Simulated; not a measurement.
# O10Sr2P4, a composed functional: a self-consistent calculation at fixed positions

Program: an electronic-structure code (development build), plane waves with its own PAW datasets. The cell is a slab in vacuum. It was generated, and needn't be a real material.

## Input

Lengths are in Å, energies in eV and positions fractional. Keys for the starting density, mixing and convergence are left out.

```yaml
crystal:
  lattice:
    - [7.689405, 0.0, 0.0]
    - [1.84089, -5.466168, 0.0]
    - [0.0, 0.0, 13.582677]
  atoms:
    - { symbol: O, position: [0.811035, 0.095275, 0.067637] }
    - { symbol: O, position: [0.437685, 0.624716, 0.198329] }
    - { symbol: Sr, position: [0.878824, 0.749221, 0.167647] }
    - { symbol: Sr, position: [0.352999, 0.939362, 0.084523] }
    - { symbol: P, position: [0.284692, 0.665862, 0.306258] }
    - { symbol: O, position: [0.568847, 0.067909, 0.201716] }
    - { symbol: O, position: [0.677159, 0.623085, 0.073299] }
    - { symbol: P, position: [0.620379, 0.345034, 0.138961] }
    - { symbol: O, position: [0.814924, 0.378695, 0.249449] }
    - { symbol: O, position: [0.458375, 0.319802, 0.016002] }
    - { symbol: O, position: [0.144959, 0.435363, 0.243681] }
    - { symbol: O, position: [0.089679, 0.267456, 0.022003] }
    - { symbol: O, position: [0.128721, 0.752111, 0.027076] }
    - { symbol: O, position: [0.112205, 0.961093, 0.24209] }
    - { symbol: P, position: [0.041125, 0.219036, 0.282177] }
    - { symbol: P, position: [0.563192, 0.016792, 0.331567] }
kpoints:
  mp_grid: { grid: [3, 4, 1], shift: [0.0, 0.5, 0.0] }
magnetization:
  spin_polarized: false
scf:
  occupations: { method: fermi_dirac }
  lower_state_search: "off"
hamiltonian:
  pseudopotentials: { kind: paw }
  xc: { exchange: slater, correlation: none }
basis:
  ecutwfc: 420
```

## Result

- Free energy: -14860.8130 eV per cell, -928.8008 eV per atom (its zero depends on the PAW datasets)
- Energy extrapolated to zero smearing: -14860.4993 eV per cell
- Valence electrons: 100
- k-points at the start of the run: 6
- Spin: not polarised

Electrons near each atom are the smooth valence density's integral over a sphere (radii in Å: O 0.95, Sr 1.40, P 1.39). The spheres may overlap, only waves up to 11 Å⁻¹ are summed, and the values aren't ionic charges.

| Atom | Electrons |
|---|---|
| O 1 | 5.35 |
| O 2 | 5.59 |
| Sr 3 | 8.19 |
| Sr 4 | 8.12 |
| P 5 | 4.29 |
| O 6 | 5.60 |
| O 7 | 5.44 |
| P 8 | 4.78 |
| O 9 | 5.56 |
| O 10 | 5.21 |
| O 11 | 5.58 |
| O 12 | 5.12 |
| O 13 | 5.18 |
| O 14 | 5.84 |
| P 15 | 6.64 |
| P 16 | 4.28 |

Long-wave Fourier components of the smooth valence density, as its integral over the cell times exp(-iG·r), in electrons:

| h k l | d, Å | Re | Im |
|---|---|---|---|
| 0 0 1 | 13.583 | 43.8 | -65.9 |
| 1 0 0 | 7.287 | 0.05 | -2.34 |
| 0 0 2 | 6.791 | -11.8 | -31.5 |
| 1 0 1 | 6.421 | -0.68 | -0.67 |
| 1 0 -1 | 6.421 | -2.61 | 1.08 |
| 0 1 0 | 5.466 | 2.32 | -0.64 |
| 1 1 0 | 5.250 | 3.93 | -2.05 |
| 0 1 1 | 5.071 | 3.21 | -0.66 |
| 0 1 -1 | 5.071 | -0.42 | 1.55 |
| 1 0 2 | 4.968 | 3.40 | 1.61 |
| 1 0 -2 | 4.968 | -11.0 | -6.04 |
| 1 1 1 | 4.897 | 0.15 | -1.68 |
| 1 1 -1 | 4.897 | 5.85 | 1.91 |
| 0 0 3 | 4.528 | 4.90 | 1.11 |

This state isn't known to be the ground state.
